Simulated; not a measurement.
# N2CLi2, a composed functional: a self-consistent calculation at fixed positions

Program: an electronic-structure code (development build), plane waves with its own PAW datasets. The cell is strained, with displaced atoms. It was generated, and needn't be a real material.

## Input

Lengths are in Å, energies in eV and positions fractional. Keys for the starting density, mixing and convergence are left out.

```yaml
crystal:
  lattice:
    - [-0.001516, 3.673434, -0.014131]
    - [3.75975, -0.001516, -0.007712]
    - [1.888182, 1.852569, -4.394674]
  atoms:
    - { symbol: "N", position: [0.10539, 0.158379, 0.705202] }
    - { symbol: "N", position: [0.875415, 0.873697, 0.29859] }
    - { symbol: C, position: [0.007985, 0.995194, 0.016256] }
    - { symbol: Li, position: [0.779918, 0.282151, 0.469687] }
    - { symbol: Li, position: [0.29407, 0.784464, 0.498556] }
kpoints:
  mp_grid: { grid: [3, 3, 3], shift: [0, 0, 0] }
magnetization:
  spin_polarized: false
scf:
  occupations: { method: cold, width: 0.1697 }
hamiltonian:
  pseudopotentials: { kind: paw }
  xc:
    exchange: pbe
    correlation: pbe
    exx: { coeff: 0.449, omega: 0.321 }
basis:
  ecutwfc: 420
```

## Result

The hybrid ran on the mesh above. Its free energy and density were then corrected to a 5×5×4 mesh, by adding the change that a PBE run showed between the two meshes.

- Free energy: -1430.3173 eV per cell, -286.0635 eV per atom (its zero depends on the PAW datasets)
- Valence electrons: 20
- k-points at the start of the run: 14
- Spin: not polarised

Electrons near each atom are the smooth valence density's integral over a sphere (radii in Å: N 1.02, C 1.06, Li 1.40). The spheres may overlap, only waves up to 11 Å⁻¹ are summed, and the values aren't ionic charges.

| Atom | Electrons |
|---|---|
| N 1 | 5.09 |
| N 2 | 5.37 |
| C 3 | 4.70 |
| Li 4 | 3.41 |
| Li 5 | 3.33 |

Long-wave Fourier components of the smooth valence density, as the integral over the cell of the density times exp(-iG·r), in electrons:

| h k l | d, Å | Re | Im |
|---|---|---|---|
| 0 0 1 | 4.384 | -4.19 | -0.59 |
| 0 1 1 | 3.461 | 6.38 | -0.64 |
| 0 1 0 | 3.450 | 7.28 | -0.42 |
| 1 0 1 | 3.397 | 6.03 | -0.26 |
| 1 0 0 | 3.379 | 7.91 | 0.30 |
| 1 -1 0 | 2.629 | 4.22 | 0.90 |
| 1 1 1 | 2.626 | 4.41 | 0.63 |
| 0 1 2 | 2.312 | -3.01 | 0.30 |
| 0 1 -1 | 2.303 | -3.22 | 0.59 |
| 1 0 2 | 2.296 | -4.59 | -0.58 |
| 1 0 -1 | 2.279 | -3.15 | -0.13 |
| 1 1 2 | 2.261 | 1.78 | -0.97 |
| 1 -1 1 | 2.257 | 2.32 | -0.39 |
| 1 -1 -1 | 2.252 | 3.93 | -0.37 |

This state isn't known to be the ground state.
